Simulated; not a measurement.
# IK, PBE: a self-consistent calculation at fixed positions

Program: an electronic-structure code (development build), plane waves with its own PAW datasets. The cell is a known structure type with other elements put in, at an estimated volume. It was generated, and needn't be a real material.

## Input

Lengths are in Å, energies in eV and positions fractional. Keys for the starting density, mixing and convergence are left out.

```yaml
crystal:
  lattice:
    - [4.333259, 0.0, 0.0]
    - [0.0, 4.333259, 0.0]
    - [0.0, 0.0, 4.333259]
  atoms:
    - { symbol: I, position: [0.0, 0.0, 0.0] }
    - { symbol: K, position: [0.5, 0.5, 0.5] }
kpoints:
  mp_grid: { grid: [4, 4, 4], shift: [0.0, 0.0, 0.0] }
magnetization:
  spin_polarized: false
scf:
  occupations: { method: fermi_dirac }
  lower_state_search: "off"
hamiltonian:
  pseudopotentials: { kind: paw }
  xc: pbe
basis:
  ecutwfc: 420
```

## Result

- Free energy: -9053.5502 eV per cell, -4526.7751 eV per atom (its zero depends on the PAW datasets)
- Energy extrapolated to zero smearing: -9053.5502 eV per cell
- Valence electrons: 26
- k-points at the start of the run: 10
- Spin: not polarised

Electrons near each atom are the smooth valence density's integral over a sphere (radii in Å: I 1.40, K 1.40). The spheres may overlap, only waves up to 11 Å⁻¹ are summed, and the values aren't ionic charges.

| Atom | Electrons |
|---|---|
| I 1 | 15.13 |
| K 2 | 7.79 |

Long-wave Fourier components of the smooth valence density, as its integral over the cell times exp(-iG·r), in electrons:

| h k l | d, Å | Re | Im |
|---|---|---|---|
| 0 0 1 | 4.333 | 6.62 | 0.00 |
| 0 1 0 | 4.333 | 6.62 | 0.00 |
| 1 0 0 | 4.333 | 6.62 | 0.00 |
| 0 1 1 | 3.064 | 15.4 | 0.00 |
| 0 1 -1 | 3.064 | 15.4 | 0.00 |
| 1 0 1 | 3.064 | 15.4 | 0.00 |
| 1 0 -1 | 3.064 | 15.4 | 0.00 |
| 1 1 0 | 3.064 | 15.4 | 0.00 |
| 1 -1 0 | 3.064 | 15.4 | 0.00 |
| 1 1 1 | 2.502 | 4.22 | 0.00 |
| 1 1 -1 | 2.502 | 4.22 | 0.00 |
| 1 -1 1 | 2.502 | 4.22 | 0.00 |
| 1 -1 -1 | 2.502 | 4.22 | 0.00 |
| 0 0 2 | 2.167 | 10.5 | 0.00 |

This state isn't known to be the ground state.
